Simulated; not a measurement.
# GdCl3Br2, a composed functional: a self-consistent calculation at fixed positions

Program: an electronic-structure code (development build), plane waves with its own PAW datasets. The system is an isolated atom, molecule or cluster in a periodic box.

## Input

Lengths are in Å, energies in eV and positions fractional. Keys for the starting density, mixing and convergence are left out.

```yaml
crystal:
  lattice:
    - [15.810187, 0.0, 0.0]
    - [0.0, 17.525412, 0.0]
    - [0.0, 0.0, 15.69331]
  atoms:
    - { symbol: Gd, position: [0.519624027, 0.499643865, 0.526199921], spin: 7 }
    - { symbol: Cl, position: [0.651921054, 0.496828122, 0.649328705] }
    - { symbol: Cl, position: [0.562479245, 0.501210009, 0.350671295] }
    - { symbol: Cl, position: [0.348078946, 0.503332795, 0.575128216] }
    - { symbol: Br, position: [0.527014119, 0.685987806, 0.525566736] }
    - { symbol: Br, position: [0.51787295, 0.314012194, 0.521442738] }
kpoints:
  mp_grid: { grid: [1, 1, 1], shift: [0.0, 0.0, 0.0] }
magnetization:
  spin_polarized: true
scf:
  occupations: { method: fermi_dirac }
hamiltonian:
  pseudopotentials: { kind: paw }
  xc: { exchange: { rpw86: 0.39, slater: 0.61 }, correlation: pbe }
basis:
  ecutwfc: 420
```

## Result

- Free energy: -17783.5737 eV per cell, -2963.9289 eV per atom (its zero depends on the PAW datasets)
- Energy extrapolated to zero smearing: -17783.3717 eV per cell
- Valence electrons: 53
- k-points at the start of the run: 1
- Spin: collinear
- Total spin moment of the cell: about 5.1 μB

Electrons near each atom are the smooth valence density's integral over a sphere (radii in Å: Gd 1.40, Cl 1.28, Br 1.40). The spheres may overlap, only waves up to 11 Å⁻¹ are summed, and the values aren't ionic charges. The spin moments are the program's own, from other spheres that don't overlap.

| Atom | Electrons | Spin moment, μB |
|---|---|---|
| Gd 1 | 15.40 | 6.93 |
| Cl 2 | 6.03 | -0.20 |
| Cl 3 | 6.03 | -0.20 |
| Cl 4 | 6.04 | -0.18 |
| Br 5 | 5.79 | -0.52 |
| Br 6 | 5.79 | -0.51 |

Long-wave Fourier components of the smooth valence density, as its integral over the cell times exp(-iG·r), in electrons:

| h k l | d, Å | Re | Im |
|---|---|---|---|
| 0 1 0 | 17.525 | -43.5 | 0.02 |
| 1 0 0 | 15.810 | -44.8 | 6.67 |
| 0 0 1 | 15.693 | -44.7 | 7.95 |
| 1 1 0 | 11.739 | 35.7 | -5.35 |
| 1 -1 0 | 11.739 | 36.0 | -5.42 |
| 0 1 1 | 11.691 | 35.7 | -6.61 |
| 0 1 -1 | 11.691 | 35.8 | 6.58 |
| 1 0 1 | 11.138 | 38.2 | -8.21 |
| 1 0 -1 | 11.138 | 39.1 | 0.79 |
| 1 1 1 | 9.400 | -29.6 | 5.85 |
| 1 1 -1 | 9.400 | -30.4 | -0.85 |
| 1 -1 1 | 9.400 | -30.1 | 5.79 |
| 1 -1 -1 | 9.400 | -30.5 | -0.58 |
| 0 2 0 | 8.763 | 27.0 | -0.04 |

This state isn't known to be the ground state.
